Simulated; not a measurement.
# OSi, ωPBEh: a self-consistent calculation at fixed positions

Program: an electronic-structure code (development build), plane waves with its own PAW datasets. The system is an isolated atom, molecule or cluster in a periodic box.

## Input

Lengths are in Å, energies in eV and positions fractional. Keys for the starting density, mixing and convergence are left out.

```yaml
crystal:
  lattice:
    - [12.058204, 0.0, 0.0]
    - [0.0, 12.058204, 0.0]
    - [0.0, 0.0, 12.058204]
  atoms:
    - { symbol: O, position: [0.5, 0.5, 0.421802621], spin: 1.0 }
    - { symbol: Si, position: [0.5, 0.5, 0.578197379], spin: 1.0 }
kpoints:
  mp_grid: { grid: [1, 1, 1], shift: [0, 0, 0] }
magnetization:
  spin_polarized: true
scf:
  occupations: { method: fermi_dirac }
hamiltonian:
  pseudopotentials: { kind: paw }
  xc: wpbeh
basis:
  ecutwfc: 420
```

## Result

- Free energy: -1200.2753 eV per cell, -600.1376 eV per atom (its zero depends on the PAW datasets)
- Valence electrons: 10
- k-points at the start of the run: 1
- Spin: collinear, with every site's spin moment under 0.01 μB

Electrons near each atom are the smooth valence density's integral over a sphere (radii in Å: O 0.95, Si 1.40). The spheres may overlap, only waves up to 11 Å⁻¹ are summed, and the values aren't ionic charges.

| Atom | Electrons |
|---|---|
| O 1 | 5.41 |
| Si 2 | 2.85 |

Long-wave Fourier components of the smooth valence density, as its integral over the cell times exp(-iG·r), in electrons:

| h k l | d, Å | Re | Im |
|---|---|---|---|
| 0 0 1 | 12.058 | -8.40 | -1.49 |
| 0 1 0 | 12.058 | -9.57 | 0.00 |
| 1 0 0 | 12.058 | -9.57 | 0.00 |
| 0 1 1 | 8.526 | 8.05 | 1.51 |
| 0 1 -1 | 8.526 | 8.05 | -1.51 |
| 1 0 1 | 8.526 | 8.05 | 1.51 |
| 1 0 -1 | 8.526 | 8.05 | -1.51 |
| 1 1 0 | 8.526 | 9.17 | 0.00 |
| 1 -1 0 | 8.526 | 9.17 | 0.00 |
| 1 1 1 | 6.962 | -7.72 | -1.53 |
| 1 1 -1 | 6.962 | -7.72 | 1.53 |
| 1 -1 1 | 6.962 | -7.72 | -1.53 |
| 1 -1 -1 | 6.962 | -7.72 | 1.53 |
| 0 0 2 | 6.029 | 4.61 | 2.88 |

This state isn't known to be the ground state.
